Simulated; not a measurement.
# Te4Zr4, PBE: a self-consistent calculation at fixed positions

Program: an electronic-structure code (development build), plane waves with its own PAW datasets. The cell is strained, with displaced atoms. It was generated, and needn't be a real material.

## Input

Lengths are in Å, energies in eV and positions fractional. Keys for the starting density, mixing and convergence are left out.

```yaml
crystal:
  lattice:
    - [5.592505, 3.188272, 0.01129]
    - [-3.761218, 6.433495, 0.023726]
    - [-0.000294, 0.013893, 3.835982]
  atoms:
    - { symbol: Te, position: [0.027723, 0.99327, 0.961303] }
    - { symbol: Te, position: [0.932282, 0.509874, 0.010377] }
    - { symbol: Te, position: [0.5055, 0.212373, 0.971709] }
    - { symbol: Te, position: [0.515356, 0.760486, 0.013534] }
    - { symbol: Zr, position: [0.180027, 0.219291, 0.460515] }
    - { symbol: Zr, position: [0.150082, 0.712789, 0.483966] }
    - { symbol: Zr, position: [0.64741, 0.026314, 0.490109] }
    - { symbol: Zr, position: [0.698561, 0.518899, 0.54202] }
kpoints:
  mp_grid: { grid: [3, 3, 5], shift: [0.0, 0.0, 0.0] }
magnetization:
  spin_polarized: false
scf:
  occupations: { method: fermi_dirac }
  lower_state_search: "off"
hamiltonian:
  pseudopotentials: { kind: paw }
  xc: pbe
basis:
  ecutwfc: 420
```

## Result

- Free energy: -44657.3024 eV per cell, -5582.1628 eV per atom (its zero depends on the PAW datasets)
- Energy extrapolated to zero smearing: -44657.2530 eV per cell
- Valence electrons: 112
- k-points at the start of the run: 23
- Spin: not polarised

Electrons near each atom are the smooth valence density's integral over a sphere (radii in Å: Te 1.40, Zr 1.40). The spheres may overlap, only waves up to 11 Å⁻¹ are summed, and the values aren't ionic charges.

| Atom | Electrons |
|---|---|
| Te 1 | 14.37 |
| Te 2 | 14.67 |
| Te 3 | 14.54 |
| Te 4 | 14.34 |
| Zr 5 | 10.12 |
| Zr 6 | 10.06 |
| Zr 7 | 10.33 |
| Zr 8 | 10.51 |

Long-wave Fourier components of the smooth valence density, as the integral over the cell of the density times exp(-iG·r), in electrons:

| h k l | d, Å | Re | Im |
|---|---|---|---|
| 0 1 0 | 7.452 | 3.85 | 1.30 |
| 1 0 0 | 6.437 | -0.45 | 5.55 |
| 1 -1 0 | 4.898 | -4.07 | -11.5 |
| 1 1 0 | 4.845 | -7.58 | -5.62 |
| 0 0 1 | 3.836 | 14.7 | 1.93 |
| 0 2 0 | 3.726 | 2.03 | -14.4 |
| 0 1 1 | 3.420 | 4.29 | 2.89 |
| 0 1 -1 | 3.402 | 1.55 | 0.51 |
| 1 0 1 | 3.300 | -4.35 | 2.97 |
| 1 0 -1 | 3.290 | 0.93 | 3.99 |
| 1 -2 0 | 3.240 | 26.7 | 19.8 |
| 2 0 0 | 3.219 | 22.6 | -19.2 |
| 1 2 0 | 3.209 | 25.1 | 23.5 |
| 1 -1 -1 | 3.022 | -4.29 | -6.22 |

This state isn't known to be the ground state.
